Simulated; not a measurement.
# CuIBiNiY, r2SCAN: a self-consistent calculation at fixed positions

Program: an electronic-structure code (development build), plane waves with its own PAW datasets. The cell is a stack of two films. It was generated, and needn't be a real material.

## Input

Lengths are in Å, energies in eV and positions fractional. Keys for the starting density, mixing and convergence are left out.

```yaml
crystal:
  lattice:
    - [4.212218, 0.061372, -0.037021]
    - [2.052959, -3.780082, 0.027752]
    - [-0.065792, -0.094934, 7.581011]
  atoms:
    - { symbol: Cu, position: [0.358424, 0.759446, 0.259661] }
    - { symbol: I, position: [0.021312, 0.431433, 0.1529] }
    - { symbol: Bi, position: [0.559597, 0.456347, 0.809933] }
    - { symbol: Ni, position: [0.89495, 0.777662, 0.939571] }
    - { symbol: "Y", position: [0.885741, 0.78584, 0.549623] }
kpoints:
  mp_grid: { grid: [5, 5, 3], shift: [0.0, 0.0, 0.0] }
magnetization:
  spin_polarized: false
scf:
  occupations: { method: methfessel_paxton, width: 0.1376 }
  lower_state_search: "off"
hamiltonian:
  pseudopotentials: { kind: paw }
  xc: r2scan
basis:
  ecutwfc: 500
```

## Result

- Free energy: -36273.7141 eV per cell, -7254.7428 eV per atom (its zero depends on the PAW datasets)
- Energy extrapolated to zero smearing: -36273.7141 eV per cell
- Valence electrons: 80
- k-points at the start of the run: 38
- Spin: not polarised

Electrons near each atom are the smooth valence density's integral over a sphere (radii in Å: Cu 1.40, I 1.40, Bi 1.40, Ni 1.38, Y 1.40). The spheres may overlap, only waves up to 11 Å⁻¹ are summed, and the values aren't ionic charges.

| Atom | Electrons |
|---|---|
| Cu 1 | 18.52 |
| I 2 | 15.52 |
| Bi 3 | 13.05 |
| Ni 4 | 18.18 |
| Y 5 | 8.75 |

Long-wave Fourier components of the smooth valence density, as its integral over the cell times exp(-iG·r), in electrons:

| h k l | d, Å | Re | Im |
|---|---|---|---|
| 0 0 1 | 7.579 | 19.6 | -8.95 |
| 0 1 0 | 3.809 | -15.4 | 29.6 |
| 0 0 2 | 3.789 | -11.0 | 4.06 |
| 1 0 0 | 3.730 | 9.31 | 2.98 |
| 1 1 0 | 3.642 | 0.05 | 3.64 |
| 0 1 1 | 3.437 | -1.26 | 3.79 |
| 1 0 -1 | 3.383 | 30.9 | 7.14 |
| 0 1 -1 | 3.370 | -14.5 | 2.51 |
| 1 0 1 | 3.311 | -10.2 | 4.31 |
| 1 1 -1 | 3.286 | 11.1 | 3.45 |
| 1 1 1 | 3.279 | -25.4 | 7.51 |
| 0 1 2 | 2.720 | -0.77 | 6.21 |
| 1 0 -2 | 2.695 | 25.5 | 26.3 |
| 0 1 -2 | 2.654 | 19.3 | -2.43 |

This state isn't known to be the ground state.
